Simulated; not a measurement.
# O4Tl2Pd2, PBE: a self-consistent calculation at fixed positions

Program: an electronic-structure code (development build), plane waves with its own PAW datasets. The cell is a known structure type with other elements put in, then strained and with its atoms displaced. It was generated, and needn't be a real material.

## Input

Lengths are in Å, energies in eV and positions fractional. Keys for the starting density, mixing and convergence are left out.

```yaml
crystal:
  lattice:
    - [3.009113, 5.030976, 0.036013]
    - [-2.499729, 4.736883, 0.012095]
    - [-2.648972, 1.504792, 4.62666]
  atoms:
    - { symbol: O, position: [0.501259, 0.473353, 0.997311] }
    - { symbol: O, position: [0.005706, 0.513181, 0.013452] }
    - { symbol: O, position: [0.519692, 0.000755, 0.987819] }
    - { symbol: O, position: [0.497725, 0.987379, 0.490769] }
    - { symbol: Tl, position: [0.119868, 0.747155, 0.354721] }
    - { symbol: Tl, position: [0.85289, 0.297843, 0.590893] }
    - { symbol: Pd, position: [0.373862, 0.246296, 0.128971], spin: 1, spin_axis: [-0.53836, -0.73036, 0.4204] }
    - { symbol: Pd, position: [0.640163, 0.733445, 0.869577], spin: 1, spin_axis: [0.21726, -0.50289, -0.8366] }
kpoints:
  mp_grid: { grid: [4, 5, 4], shift: [0.5, 0.5, 0.5] }
magnetization:
  noncollinear: true
  spin_orbit: false
scf:
  occupations: { method: fermi_dirac }
hamiltonian:
  pseudopotentials: { kind: paw }
  xc: pbe
basis:
  ecutwfc: 420
```

## Result

- Free energy: -39086.7168 eV per cell, -4885.8396 eV per atom (its zero depends on the PAW datasets)
- Energy extrapolated to zero smearing: -39086.6461 eV per cell
- Valence electrons: 86
- k-points at the start of the run: 40
- Spin: spinor wavefunctions, with every site's spin moment under 0.01 μB

Electrons near each atom are the smooth valence density's integral over a sphere (radii in Å: O 0.95, Tl 1.40, Pd 1.40). The spheres may overlap, only waves up to 11 Å⁻¹ are summed, and the values aren't ionic charges.

| Atom | Electrons |
|---|---|
| O 1 | 5.98 |
| O 2 | 5.91 |
| O 3 | 6.07 |
| O 4 | 5.99 |
| Tl 5 | 11.18 |
| Tl 6 | 11.19 |
| Pd 7 | 20.14 |
| Pd 8 | 19.38 |

Long-wave Fourier components of the smooth valence density, as its integral over the cell times exp(-iG·r), in electrons:

| h k l | d, Å | Re | Im |
|---|---|---|---|
| 1 0 0 | 4.730 | -17.4 | 2.48 |
| 0 0 1 | 4.630 | 16.7 | -2.53 |
| 1 1 0 | 4.577 | -19.3 | 0.54 |
| 0 1 1 | 4.344 | -17.2 | -1.41 |
| 1 0 -1 | 4.040 | 2.50 | 1.14 |
| 1 1 1 | 4.001 | 1.57 | 3.06 |
| 0 1 0 | 3.826 | -3.72 | 0.32 |
| 2 1 0 | 2.929 | 35.7 | -0.76 |
| 1 0 1 | 2.870 | -34.8 | -2.47 |
| 1 1 -1 | 2.814 | -34.0 | 4.30 |
| 0 1 2 | 2.764 | -33.4 | -2.39 |
| 1 -1 -1 | 2.743 | 33.2 | -2.74 |
| 1 2 1 | 2.671 | 32.3 | 0.15 |
| 2 1 1 | 2.490 | -0.98 | -2.78 |

This state isn't known to be the ground state.
